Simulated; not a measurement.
# Rb2Si2H8, PBE: a self-consistent calculation at fixed positions

Program: an electronic-structure code (development build), plane waves with its own PAW datasets. The cell is a known structure type with other elements put in, at an estimated volume. It was generated, and needn't be a real material.

## Input

Lengths are in Å, energies in eV and positions fractional. Keys for the starting density, mixing and convergence are left out.

```yaml
crystal:
  lattice:
    - [5.835253, 0.0, 0.0]
    - [0.0, 5.835253, 0.0]
    - [0.0, 0.0, 4.251264]
  atoms:
    - { symbol: Rb, position: [0.25, 0.25, 0.3463] }
    - { symbol: Rb, position: [0.75, 0.75, 0.6537] }
    - { symbol: Si, position: [0.25, 0.75, 0.0] }
    - { symbol: Si, position: [0.75, 0.25, 0.0] }
    - { symbol: H, position: [0.4266, 0.75, 0.1742] }
    - { symbol: H, position: [0.75, 0.4266, 0.1742] }
    - { symbol: H, position: [0.0734, 0.75, 0.1742] }
    - { symbol: H, position: [0.75, 0.0734, 0.1742] }
    - { symbol: H, position: [0.9266, 0.25, 0.8258] }
    - { symbol: H, position: [0.25, 0.5734, 0.8258] }
    - { symbol: H, position: [0.5734, 0.25, 0.8258] }
    - { symbol: H, position: [0.25, 0.9266, 0.8258] }
kpoints:
  mp_grid: { grid: [3, 3, 4], shift: [0.5, 0.5, 0.0] }
magnetization:
  spin_polarized: false
scf:
  occupations: { method: fermi_dirac }
  lower_state_search: "off"
hamiltonian:
  pseudopotentials: { kind: paw }
  xc: pbe
basis:
  ecutwfc: 420
```

## Result

- Free energy: -7924.8961 eV per cell, -660.4080 eV per atom (its zero depends on the PAW datasets)
- Energy extrapolated to zero smearing: -7924.8205 eV per cell
- Valence electrons: 34
- k-points at the start of the run: 9
- Spin: not polarised

Electrons near each atom are the smooth valence density's integral over a sphere (radii in Å: Rb 1.40, Si 1.40, H 0.66). The spheres may overlap, only waves up to 11 Å⁻¹ are summed, and the values aren't ionic charges.

| Atom | Electrons |
|---|---|
| Rb 1 | 7.52 |
| Rb 2 | 7.52 |
| Si 3 | 5.11 |
| Si 4 | 5.11 |
| H 5 | 0.87 |
| H 6 | 0.87 |
| H 7 | 0.87 |
| H 8 | 0.87 |
| H 9 | 0.87 |
| H 10 | 0.87 |
| H 11 | 0.87 |
| H 12 | 0.87 |

Long-wave Fourier components of the smooth valence density, as its integral over the cell times exp(-iG·r), in electrons:

| h k l | d, Å | Re | Im |
|---|---|---|---|
| 0 0 1 | 4.251 | 0.70 | 0.00 |
| 1 1 0 | 4.126 | -4.27 | 0.00 |
| 1 -1 0 | 4.126 | 4.27 | 0.00 |
| 0 1 1 | 3.436 | -6.44 | 0.00 |
| 0 1 -1 | 3.436 | 6.44 | 0.00 |
| 1 0 1 | 3.436 | -6.44 | 0.00 |
| 1 0 -1 | 3.436 | 6.44 | 0.00 |
| 1 1 1 | 2.961 | 7.98 | 0.00 |
| 1 1 -1 | 2.961 | 7.98 | 0.00 |
| 1 -1 1 | 2.961 | -7.98 | 0.00 |
| 1 -1 -1 | 2.961 | -7.98 | 0.00 |
| 0 2 0 | 2.918 | -11.1 | 0.00 |
| 2 0 0 | 2.918 | -11.1 | 0.00 |
| 0 2 1 | 2.406 | 1.82 | 0.00 |

This state isn't known to be the ground state.
